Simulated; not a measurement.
# Pd4Sb4Te4, a composed functional: a self-consistent calculation at fixed positions

Program: an electronic-structure code (development build), plane waves with its own PAW datasets. The cell is strained, with displaced atoms. It was generated, and needn't be a real material.

## Input

Lengths are in Å, energies in eV and positions fractional. Keys for the starting density, mixing and convergence are left out.

```yaml
crystal:
  lattice:
    - [6.843641, 0.159172, -0.038989]
    - [0.159172, 6.804469, -0.076532]
    - [-0.038989, -0.076532, 6.201381]
  atoms:
    - { symbol: Pd, position: [0.003204, 0.999118, 0.987913] }
    - { symbol: Pd, position: [0.500311, 0.997658, 0.509588] }
    - { symbol: Pd, position: [0.484103, 0.490492, 0.991034] }
    - { symbol: Pd, position: [0.992985, 0.494595, 0.496041] }
    - { symbol: Sb, position: [0.635384, 0.620347, 0.625832] }
    - { symbol: Sb, position: [0.872548, 0.369811, 0.117974] }
    - { symbol: Sb, position: [0.131195, 0.876975, 0.366143] }
    - { symbol: Sb, position: [0.361784, 0.131104, 0.882332] }
    - { symbol: Te, position: [0.382141, 0.372767, 0.368912] }
    - { symbol: Te, position: [0.126583, 0.612203, 0.871295] }
    - { symbol: Te, position: [0.866759, 0.131596, 0.625703] }
    - { symbol: Te, position: [0.616681, 0.878226, 0.137315] }
kpoints:
  mp_grid: { grid: [3, 3, 3], shift: [0.0, 0.5, 0.5] }
magnetization:
  spin_polarized: false
scf:
  occupations: { method: fermi_dirac }
  lower_state_search: "off"
hamiltonian:
  pseudopotentials: { kind: paw }
  xc: { exchange: rpw86, correlation: lda }
basis:
  ecutwfc: 420
```

## Result

- Free energy: -83014.7773 eV per cell, -6917.8981 eV per atom (its zero depends on the PAW datasets)
- Energy extrapolated to zero smearing: -83014.6970 eV per cell
- Valence electrons: 196
- k-points at the start of the run: 14
- Spin: not polarised

Electrons near each atom are the smooth valence density's integral over a sphere (radii in Å: Pd 1.40, Sb 1.40, Te 1.40). The spheres may overlap, only waves up to 11 Å⁻¹ are summed, and the values aren't ionic charges.

| Atom | Electrons |
|---|---|
| Pd 1 | 17.45 |
| Pd 2 | 17.47 |
| Pd 3 | 17.46 |
| Pd 4 | 17.44 |
| Sb 5 | 13.12 |
| Sb 6 | 13.12 |
| Sb 7 | 13.09 |
| Sb 8 | 13.15 |
| Te 9 | 14.21 |
| Te 10 | 14.23 |
| Te 11 | 14.22 |
| Te 12 | 14.20 |

Long-wave Fourier components of the smooth valence density, as its integral over the cell times exp(-iG·r), in electrons:

| h k l | d, Å | Re | Im |
|---|---|---|---|
| 1 0 0 | 6.838 | -0.60 | -1.24 |
| 0 1 0 | 6.798 | -1.01 | -3.82 |
| 0 0 1 | 6.200 | 0.74 | 1.41 |
| 1 1 0 | 4.937 | -0.51 | 1.03 |
| 1 -1 0 | 4.713 | -1.00 | 1.43 |
| 0 1 -1 | 4.635 | -1.43 | 0.84 |
| 1 0 -1 | 4.619 | 1.76 | -7.91 |
| 1 0 1 | 4.568 | 0.16 | -1.72 |
| 0 1 1 | 4.529 | 0.76 | -1.72 |
| 1 1 -1 | 3.910 | 24.5 | 1.14 |
| 1 1 1 | 3.816 | 24.2 | 4.16 |
| 1 -1 1 | 3.767 | 24.6 | 1.26 |
| 1 -1 -1 | 3.737 | 25.8 | 0.33 |
| 2 0 0 | 3.419 | 47.8 | 3.05 |

This state isn't known to be the ground state.
